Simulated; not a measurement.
# As2P6MnW, r2SCAN: a self-consistent calculation at fixed positions

Program: an electronic-structure code (development build), plane waves with its own PAW datasets. The cell is a slab in vacuum. It was generated, and needn't be a real material.

## Input

Lengths are in Å, energies in eV and positions fractional. Keys for the starting density, mixing and convergence are left out.

```yaml
crystal:
  lattice:
    - [6.101102, 0.0, 0.0]
    - [-3.145152, 5.199361, 0.0]
    - [0.0, 0.0, 20.81607084]
  atoms:
    - { symbol: As, position: [0.35816, 0.628678, 0.47107494] }
    - { symbol: As, position: [0.030632, 0.983886, 0.58778924] }
    - { symbol: P, position: [0.531273, 0.963844, 0.59081808] }
    - { symbol: P, position: [0.862429, 0.137693, 0.46751871] }
    - { symbol: P, position: [0.864259, 0.639207, 0.47106349] }
    - { symbol: P, position: [0.529743, 0.498063, 0.59125068] }
    - { symbol: P, position: [0.382064, 0.151177, 0.47335373] }
    - { symbol: P, position: [0.025918, 0.479977, 0.59166165] }
    - { symbol: Mn, position: [0.041615, 0.958565, 0.40833835], spin: 4.5 }
    - { symbol: W, position: [0.700837, 0.311806, 0.52966175], spin: 1.0 }
kpoints:
  mp_grid: { grid: [4, 4, 1], shift: [0.5, 0.0, 0.0] }
magnetization:
  spin_polarized: true
scf:
  occupations: { method: fermi_dirac }
hamiltonian:
  pseudopotentials: { kind: paw }
  xc: r2scan
efield:
  axis: 3
  dipole_correction: true
basis:
  ecutwfc: 500
```

## Result

- Free energy: -28572.0339 eV per cell, -2857.2034 eV per atom (its zero depends on the PAW datasets)
- Energy extrapolated to zero smearing: -28571.9285 eV per cell
- Valence electrons: 89
- k-points at the start of the run: 8
- Spin: collinear
- Total spin moment of the cell: about 4.6 μB

Electrons near each atom are the smooth valence density's integral over a sphere (radii in Å: As 1.40, P 1.39, Mn 1.40, W 1.40). The spheres may overlap, only waves up to 11 Å⁻¹ are summed, and the values aren't ionic charges. The spin moments are the program's own, from other spheres that don't overlap.

| Atom | Electrons | Spin moment, μB |
|---|---|---|
| As 1 | 13.65 | 0.21 |
| As 2 | 13.61 | 0.28 |
| P 3 | 4.40 | 0.03 |
| P 4 | 4.68 | -0.06 |
| P 5 | 5.05 | -0.08 |
| P 6 | 4.31 | 0.01 |
| P 7 | 5.09 | -0.04 |
| P 8 | 4.55 | 0.02 |
| Mn 9 | 14.63 | 3.25 |
| W 10 | 14.14 | 0.05 |

Long-wave Fourier components of the smooth valence density, as its integral over the cell times exp(-iG·r), in electrons:

| h k l | d, Å | Re | Im |
|---|---|---|---|
| 0 0 1 | 20.816 | -80.0 | 4.88 |
| 0 0 2 | 10.408 | 56.6 | -6.90 |
| 0 0 3 | 6.939 | -27.5 | 4.98 |
| 1 -1 0 | 5.304 | 10.5 | -6.40 |
| 1 0 0 | 5.220 | 12.2 | -1.39 |
| 0 0 4 | 5.204 | 2.38 | -0.26 |
| 0 1 0 | 5.199 | 10.6 | 1.02 |
| 1 -1 1 | 5.140 | -6.99 | 2.42 |
| 1 -1 -1 | 5.140 | -8.19 | 7.75 |
| 1 0 1 | 5.064 | -13.0 | -0.83 |
| 1 0 -1 | 5.064 | -5.00 | 2.39 |
| 0 1 1 | 5.044 | -3.52 | -1.99 |
| 0 1 -1 | 5.044 | -11.4 | 1.19 |
| 1 -1 2 | 4.726 | -1.97 | 2.91 |

This state isn't known to be the ground state.
